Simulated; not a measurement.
# Mn2, PBEsol: a self-consistent calculation at fixed positions

Program: an electronic-structure code (development build), plane waves with its own PAW datasets. The cell is a known structure type with other elements put in, at an estimated volume. It was generated, and needn't be a real material.

## Input

Lengths are in Å, energies in eV and positions fractional. Keys for the starting density, mixing and convergence are left out.

```yaml
crystal:
  lattice:
    - [2.6402728, -0.00965794, -0.04442732]
    - [0.06756371, 2.63461123, 0.00563801]
    - [-0.11287259, 0.02474901, 3.58045767]
  atoms:
    - { symbol: Mn, position: [0.011198174, 0.994264492, 0.980222169], spin: 2.9, spin_axis: [0.37207, 0.88123, 0.29155] }
    - { symbol: Mn, position: [0.516826464, 0.499886208, 0.501154841], spin: 2.9, spin_axis: [0.49358, 0.07225, 0.8667] }
kpoints:
  mp_grid: { grid: [7, 7, 5], shift: [0.5, 0.0, 0.5] }
magnetization:
  noncollinear: true
  spin_orbit: false
scf:
  occupations: { method: fermi_dirac }
hamiltonian:
  pseudopotentials: { kind: paw }
  xc: pbesol
basis:
  ecutwfc: 420
```

## Result

The moments were held by a constraint that the input above leaves out: spin_locking {"lock_directions": true}.

- Free energy: -7736.9269 eV per cell, -3868.4634 eV per atom (its zero depends on the PAW datasets)
- Energy extrapolated to zero smearing: -7736.8665 eV per cell
- Valence electrons: 30
- k-points at the start of the run: 123
- Spin: spinor wavefunctions
- Total spin moment of the cell: about (0.8, 0.8, 1.0) μB

Electrons near each atom are the smooth valence density's integral over a sphere (radii in Å: Mn 1.40). The spheres may overlap, only waves up to 11 Å⁻¹ are summed, and the values aren't ionic charges. The spin moments are the program's own, under a smooth weight round each atom that overlaps its neighbours', so an atom can show some of a neighbour's spin and they needn't add up to the total.

| Atom | Electrons | Spin moment (x, y, z), μB |
|---|---|---|
| Mn 1 | 14.78 | 0.31, 0.71, 0.25 |
| Mn 2 | 14.78 | 0.40, 0.07, 0.70 |

Long-wave Fourier components of the smooth valence density, as its integral over the cell times exp(-iG·r), in electrons:

| h k l | d, Å | Re | Im |
|---|---|---|---|
| 0 0 1 | 3.578 | -0.09 | 1.52 |
| 1 0 0 | 2.637 | 0.03 | 0.34 |
| 0 1 0 | 2.635 | -0.01 | 0.34 |
| 1 0 -1 | 2.174 | 15.9 | -2.35 |
| 0 1 1 | 2.131 | 15.7 | 1.21 |
| 0 1 -1 | 2.112 | 15.6 | -0.63 |
| 1 0 1 | 2.075 | 15.3 | -0.45 |
| 1 1 0 | 1.885 | 13.9 | -0.97 |
| 1 -1 0 | 1.843 | 13.5 | -1.44 |
| 0 0 2 | 1.789 | 12.9 | 1.51 |
| 1 1 -1 | 1.687 | -0.05 | -0.37 |
| 1 -1 -1 | 1.666 | -0.13 | -0.77 |
| 1 1 1 | 1.649 | 0.01 | 1.19 |
| 1 -1 1 | 1.612 | 0.04 | 0.75 |
